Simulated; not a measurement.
# CdTiO3, r2SCAN +U: a self-consistent calculation at fixed positions

Program: an electronic-structure code (development build), plane waves with its own PAW datasets. The cell is strained, with displaced atoms. It was generated, and needn't be a real material.

## Input

Lengths are in Å, energies in eV and positions fractional. Keys for the starting density, mixing and convergence are left out.

```yaml
crystal:
  lattice:
    - [3.642607, -0.075607, 0.100373]
    - [-0.075607, 3.769377, -0.00528]
    - [0.100373, -0.00528, 3.699926]
  atoms:
    - { symbol: Cd, position: [0.981886, 0.01981, 0.0375] }
    - { symbol: Ti, position: [0.509685, 0.514067, 0.478139] }
    - { symbol: O, position: [0.008233, 0.937904, 0.503323] }
    - { symbol: O, position: [0.435326, 0.032783, 0.963586] }
    - { symbol: O, position: [0.990403, 0.491169, 0.0512] }
kpoints:
  mp_grid: { grid: [5, 5, 5], shift: [0.0, 0.0, 0.5] }
magnetization:
  spin_polarized: true
scf:
  occupations: { method: fermi_dirac }
hamiltonian:
  pseudopotentials: { kind: paw }
  xc: r2scan
  hubbard:
    projectors: all-electron-ortho-atomic
    sites: [{ species: Ti, l: d, u_eff: 2.04 }]
basis:
  ecutwfc: 500
```

## Result

- Free energy: -12468.0665 eV per cell, -2493.6133 eV per atom (its zero depends on the PAW datasets)
- Energy extrapolated to zero smearing: -12468.0294 eV per cell
- Valence electrons: 50
- k-points at the start of the run: 63
- Spin: collinear
- Total spin moment of the cell: about 1.6 μB

Electrons near each atom are the smooth valence density's integral over a sphere (radii in Å: Cd 1.40, Ti 1.40, O 0.95). The spheres may overlap, only waves up to 11 Å⁻¹ are summed, and the values aren't ionic charges. The spin moments are the program's own, from other spheres that don't overlap.

| Atom | Electrons | Spin moment, μB |
|---|---|---|
| Cd 1 | 21.42 | 0.00 |
| Ti 2 | 10.42 | 1.32 |
| O 3 | 5.90 | -0.01 |
| O 4 | 5.99 | -0.02 |
| O 5 | 5.90 | -0.01 |

Eigenvalues of the Hubbard occupation matrices (spin up; spin down):

- Ti 2 3d: 0.08 0.09 0.12 0.71 0.98; 0.05 0.06 0.07 0.07 0.10

Long-wave Fourier components of the smooth valence density, as the integral over the cell of the density times exp(-iG·r), in electrons:

| h k l | d, Å | Re | Im |
|---|---|---|---|
| 0 1 0 | 3.767 | 11.3 | -0.50 |
| 0 0 1 | 3.696 | 11.0 | -4.99 |
| 1 0 0 | 3.636 | 12.0 | 0.31 |
| 1 -1 0 | 2.671 | 14.7 | -1.12 |
| 1 0 1 | 2.666 | 15.2 | -4.21 |
| 0 1 -1 | 2.640 | 14.5 | -5.10 |
| 0 1 1 | 2.637 | 14.1 | -4.27 |
| 1 1 0 | 2.565 | 14.0 | -0.98 |
| 1 0 -1 | 2.524 | 13.0 | 3.71 |
| 1 -1 1 | 2.208 | -3.77 | -0.81 |
| 1 1 1 | 2.145 | -5.08 | -4.12 |
| 1 -1 -1 | 2.124 | -5.63 | 4.16 |
| 1 1 -1 | 2.071 | -4.62 | 1.24 |
| 0 2 0 | 1.883 | 20.2 | -1.77 |

This state isn't known to be the ground state.
